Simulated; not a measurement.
# Tb2S4Li2, PBE +U: a self-consistent calculation at fixed positions

Program: an electronic-structure code (development build), plane waves with its own PAW datasets. The cell is a known structure type with other elements put in, at an estimated volume. It was generated, and needn't be a real material.

## Input

Lengths are in Å, energies in eV and positions fractional. Keys for the starting density, mixing and convergence are left out.

```yaml
crystal:
  lattice:
    - [3.84747687, 0.0, 0.0]
    - [-3.84747787, 6.66403206, 0.0]
    - [0.0, -2.22134102, 6.36874741]
  atoms:
    - { symbol: Tb, position: [0.0, 0.0, 0.0] }
    - { symbol: Tb, position: [0.0, 0.5, 0.0] }
    - { symbol: S, position: [0.259, 0.259, 0.777] }
    - { symbol: S, position: [0.259, 0.759, 0.777] }
    - { symbol: S, position: [0.741, 0.241, 0.223] }
    - { symbol: S, position: [0.741, 0.741, 0.223] }
    - { symbol: Li, position: [0.5, 0.0, 0.5] }
    - { symbol: Li, position: [0.5, 0.5, 0.5] }
kpoints:
  mp_grid: { grid: [6, 3, 3], shift: [0.0, 0.5, 0.5] }
magnetization:
  spin_polarized: true
scf:
  occupations: { method: fermi_dirac }
hamiltonian:
  pseudopotentials: { kind: paw }
  xc: pbe
  hubbard:
    projectors: all-electron-ortho-atomic
    sites: [{ species: Tb, l: f, u_eff: 2.47 }]
basis:
  ecutwfc: 420
```

## Result

- Free energy: -23918.7347 eV per cell, -2989.8418 eV per atom (its zero depends on the PAW datasets)
- Energy extrapolated to zero smearing: -23918.7346 eV per cell
- Valence electrons: 68
- k-points at the start of the run: 28 (the crystal's symmetry wasn't imposed)
- Spin: collinear
- Total spin moment of the cell: about 0.0 μB

Electrons near each atom are the smooth valence density's integral over a sphere (radii in Å: Tb 1.40, S 1.32, Li 1.40). The spheres may overlap, only waves up to 11 Å⁻¹ are summed, and the values aren't ionic charges. The spin moments are the program's own, from other spheres that don't overlap.

| Atom | Electrons | Spin moment, μB |
|---|---|---|
| Tb 1 | 16.89 | -5.90 |
| Tb 2 | 16.89 | 5.90 |
| S 3 | 5.48 | 0.00 |
| S 4 | 5.48 | 0.00 |
| S 5 | 5.48 | 0.00 |
| S 6 | 5.48 | 0.00 |
| Li 7 | 2.40 | 0.00 |
| Li 8 | 2.40 | 0.00 |

Long-wave Fourier components of the smooth valence density, as its integral over the cell times exp(-iG·r), in electrons:

| h k l | d, Å | Re | Im |
|---|---|---|---|
| 0 0 1 | 6.369 | 31.5 | 0.00 |
| 0 2 -1 | 3.283 | 20.0 | 0.00 |
| 1 -2 0 | 3.283 | 20.0 | 0.00 |
| 1 0 0 | 3.283 | 20.0 | 0.00 |
| 0 0 2 | 3.184 | 16.7 | 0.00 |
| 0 2 0 | 3.146 | 15.9 | 0.00 |
| 1 -2 1 | 3.146 | 15.9 | 0.00 |
| 1 0 -1 | 3.146 | 15.9 | 0.00 |
| 0 2 -2 | 2.733 | 33.5 | 0.00 |
| 1 -2 -1 | 2.733 | 33.5 | 0.00 |
| 1 0 1 | 2.733 | 33.5 | 0.00 |
| 0 2 1 | 2.511 | 14.3 | 0.00 |
| 1 -2 2 | 2.511 | 14.3 | 0.00 |
| 1 0 -2 | 2.511 | 14.3 | 0.00 |

This state isn't known to be the ground state. An open f shell has many self-consistent states, and a run often ends in a higher one.
